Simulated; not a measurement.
# Ag4Yb2, PBE +U: a self-consistent calculation at fixed positions

Program: an electronic-structure code (development build), plane waves with its own PAW datasets. The cell is a known structure type with other elements put in, at an estimated volume. It was generated, and needn't be a real material.

## Input

Lengths are in Å, energies in eV and positions fractional. Keys for the starting density, mixing and convergence are left out.

```yaml
crystal:
  lattice:
    - [0.0, 3.73000936, 0.0]
    - [3.73000936, 0.0, 0.0]
    - [3.73000835, 3.73000835, -9.06888356]
  atoms:
    - { symbol: Ag, position: [0.333, 0.333, 0.167] }
    - { symbol: Ag, position: [0.333, 0.333, 0.667] }
    - { symbol: Ag, position: [0.667, 0.667, 0.333] }
    - { symbol: Ag, position: [0.667, 0.667, 0.833] }
    - { symbol: Yb, position: [0.0, 0.0, 0.0] }
    - { symbol: Yb, position: [0.0, 0.0, 0.5] }
kpoints:
  mp_grid: { grid: [5, 5, 2], shift: [0.0, 0.0, 0.5] }
magnetization:
  spin_polarized: true
scf:
  occupations: { method: fermi_dirac }
hamiltonian:
  pseudopotentials: { kind: paw }
  xc: pbe
  hubbard:
    projectors: all-electron-ortho-atomic
    sites: [{ species: Yb, l: f, u_eff: 5.68 }]
basis:
  ecutwfc: 420
```

## Result

- Free energy: -57952.8500 eV per cell, -9658.8083 eV per atom (its zero depends on the PAW datasets)
- Energy extrapolated to zero smearing: -57952.8095 eV per cell
- Valence electrons: 124
- k-points at the start of the run: 25 (the crystal's symmetry wasn't imposed)
- Spin: collinear, with every site's spin moment under 0.01 μB

Electrons near each atom are the smooth valence density's integral over a sphere (radii in Å: Ag 1.40, Yb 1.40). The spheres may overlap, only waves up to 11 Å⁻¹ are summed, and the values aren't ionic charges.

| Atom | Electrons |
|---|---|
| Ag 1 | 18.09 |
| Ag 2 | 18.09 |
| Ag 3 | 18.09 |
| Ag 4 | 18.09 |
| Yb 5 | 22.19 |
| Yb 6 | 22.19 |

Long-wave Fourier components of the smooth valence density, as its integral over the cell times exp(-iG·r), in electrons:

| h k l | d, Å | Re | Im |
|---|---|---|---|
| 0 0 2 | 4.534 | 8.13 | 0.00 |
| 0 1 0 | 3.450 | 7.98 | 0.00 |
| 1 0 0 | 3.450 | 7.98 | 0.00 |
| 0 1 2 | 3.450 | 7.99 | 0.00 |
| 1 0 2 | 3.450 | 7.99 | 0.00 |
| 1 -1 0 | 2.638 | 75.9 | 0.00 |
| 1 1 2 | 2.638 | 75.9 | 0.00 |
| 0 1 -2 | 2.349 | 68.4 | 0.00 |
| 1 0 -2 | 2.349 | 68.4 | 0.00 |
| 0 1 4 | 2.349 | 68.4 | 0.00 |
| 1 0 4 | 2.349 | 68.4 | 0.00 |
| 1 1 0 | 2.280 | 7.61 | 0.00 |
| 1 -1 2 | 2.280 | 7.61 | 0.00 |
| 1 -1 -2 | 2.280 | 7.61 | 0.00 |

This state isn't known to be the ground state.
